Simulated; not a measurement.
# Cu2F4, PBE +U: a self-consistent calculation at fixed positions

Program: an electronic-structure code (development build), plane waves with its own PAW datasets. The cell is a known structure type with other elements put in, at an estimated volume. It was generated, and needn't be a real material.

## Input

Lengths are in Å, energies in eV and positions fractional. Keys for the starting density, mixing and convergence are left out.

```yaml
crystal:
  lattice:
    - [4.81253069, 0.0, 0.0]
    - [0.0, 4.81253069, 0.0]
    - [0.0, 0.0, 3.16352512]
  atoms:
    - { symbol: Cu, position: [0.0, 0.0, 0.0], spin: 1.0 }
    - { symbol: Cu, position: [0.5, 0.5, 0.5], spin: -1.0 }
    - { symbol: F, position: [0.304, 0.304, 0.0] }
    - { symbol: F, position: [0.696, 0.696, 0.0] }
    - { symbol: F, position: [0.804, 0.196, 0.5] }
    - { symbol: F, position: [0.196, 0.804, 0.5] }
kpoints:
  mp_grid: { grid: [4, 4, 6], shift: [0.0, 0.0, 0.0] }
magnetization:
  spin_polarized: true
scf:
  occupations: { method: fermi_dirac }
hamiltonian:
  pseudopotentials: { kind: paw }
  xc: pbe
  hubbard:
    projectors: all-electron-ortho-atomic
    sites: [{ species: Cu, l: d, u_eff: 5.98 }]
basis:
  ecutwfc: 420
```

## Result

- Free energy: -16479.7151 eV per cell, -2746.6192 eV per atom (its zero depends on the PAW datasets)
- Energy extrapolated to zero smearing: -16479.7151 eV per cell
- Valence electrons: 66
- k-points at the start of the run: 28
- Spin: collinear
- Total spin moment of the cell: about 0.0 μB

Electrons near each atom are the smooth valence density's integral over a sphere (radii in Å: Cu 1.40, F 0.96). The spheres may overlap, only waves up to 11 Å⁻¹ are summed, and the values aren't ionic charges. The spin moments are the program's own, from other spheres that don't overlap.

| Atom | Electrons | Spin moment, μB |
|---|---|---|
| Cu 1 | 18.38 | 0.82 |
| Cu 2 | 18.38 | -0.82 |
| F 3 | 6.72 | 0.02 |
| F 4 | 6.72 | 0.02 |
| F 5 | 6.72 | -0.02 |
| F 6 | 6.72 | -0.02 |

Long-wave Fourier components of the smooth valence density, as its integral over the cell times exp(-iG·r), in electrons:

| h k l | d, Å | Re | Im |
|---|---|---|---|
| 1 1 0 | 3.403 | 32.6 | 0.00 |
| 1 -1 0 | 3.403 | 32.6 | 0.00 |
| 0 1 1 | 2.643 | 20.3 | 0.00 |
| 0 1 -1 | 2.643 | 20.3 | 0.00 |
| 1 0 1 | 2.643 | 20.3 | 0.00 |
| 1 0 -1 | 2.643 | 20.3 | 0.00 |
| 0 2 0 | 2.406 | 11.0 | 0.00 |
| 2 0 0 | 2.406 | 11.0 | 0.00 |
| 1 1 1 | 2.317 | -16.3 | 0.00 |
| 1 1 -1 | 2.317 | -16.3 | 0.00 |
| 1 -1 1 | 2.317 | 16.3 | 0.00 |
| 1 -1 -1 | 2.317 | 16.3 | 0.00 |
| 1 2 0 | 2.152 | 10.3 | 0.00 |
| 1 -2 0 | 2.152 | -10.3 | 0.00 |

This state isn't known to be the ground state.
